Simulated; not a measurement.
# Si2Ni, PBE0: a self-consistent calculation at fixed positions

Program: an electronic-structure code (development build), plane waves with its own PAW datasets. The cell matches entry 1537763 of the Crystallography Open Database, at 1.014 times its volume per atom.

## Input

Lengths are in Å, energies in eV and positions fractional. Keys for the starting density, mixing and convergence are left out.

```yaml
crystal:
  lattice:
    - [0.0, 2.71507136, 2.71507136]
    - [2.71507136, 0.0, 2.71507136]
    - [2.71507136, 2.71507136, 0.0]
  atoms:
    - { symbol: Si, position: [0.25, 0.25, 0.25] }
    - { symbol: Si, position: [0.75, 0.75, 0.75] }
    - { symbol: Ni, position: [0.0, 0.0, 0.0], spin: 2.0 }
kpoints:
  mp_grid: { grid: [4, 4, 4], shift: [0, 0, 0] }
magnetization:
  spin_polarized: true
scf:
  occupations: { method: fermi_dirac }
hamiltonian:
  pseudopotentials: { kind: paw }
  xc: pbe0
basis:
  ecutwfc: 420
```

## Result

The hybrid ran on the mesh above. Its free energy and density were then corrected to a 6×6×6 mesh, by adding the change that a PBE run showed between the two meshes.

- Free energy: -7111.7200 eV per cell, -2370.5733 eV per atom (its zero depends on the PAW datasets)
- Valence electrons: 26
- k-points at the start of the run: 8
- Spin: collinear
- Total spin moment of the cell: about 0.2 μB

Electrons near each atom are the smooth valence density's integral over a sphere (radii in Å: Si 1.40, Ni 1.38). The spheres may overlap, only waves up to 11 Å⁻¹ are summed, and the values aren't ionic charges. The spin moments are the program's own, from other spheres that don't overlap.

| Atom | Electrons | Spin moment, μB |
|---|---|---|
| Si 1 | 3.58 | 0.03 |
| Si 2 | 3.58 | 0.03 |
| Ni 3 | 18.55 | 0.05 |

Long-wave Fourier components of the smooth valence density, as its integral over the cell times exp(-iG·r), in electrons:

| h k l | d, Å | Re | Im |
|---|---|---|---|
| 0 0 1 | 3.135 | 14.0 | 0.00 |
| 0 1 0 | 3.135 | 14.0 | 0.00 |
| 1 0 0 | 3.135 | 14.0 | 0.00 |
| 1 1 1 | 3.135 | 14.0 | 0.00 |
| 0 1 1 | 2.715 | 11.5 | 0.00 |
| 1 0 1 | 2.715 | 11.5 | 0.00 |
| 1 1 0 | 2.715 | 11.5 | 0.00 |
| 0 1 -1 | 1.920 | 9.93 | 0.00 |
| 1 0 -1 | 1.920 | 9.93 | 0.00 |
| 1 1 2 | 1.920 | 9.93 | 0.00 |
| 1 2 1 | 1.920 | 9.93 | 0.00 |
| 1 -1 0 | 1.920 | 9.93 | 0.00 |
| 2 1 1 | 1.920 | 9.93 | 0.00 |
| 0 1 2 | 1.637 | 8.52 | 0.00 |

This state isn't known to be the ground state.
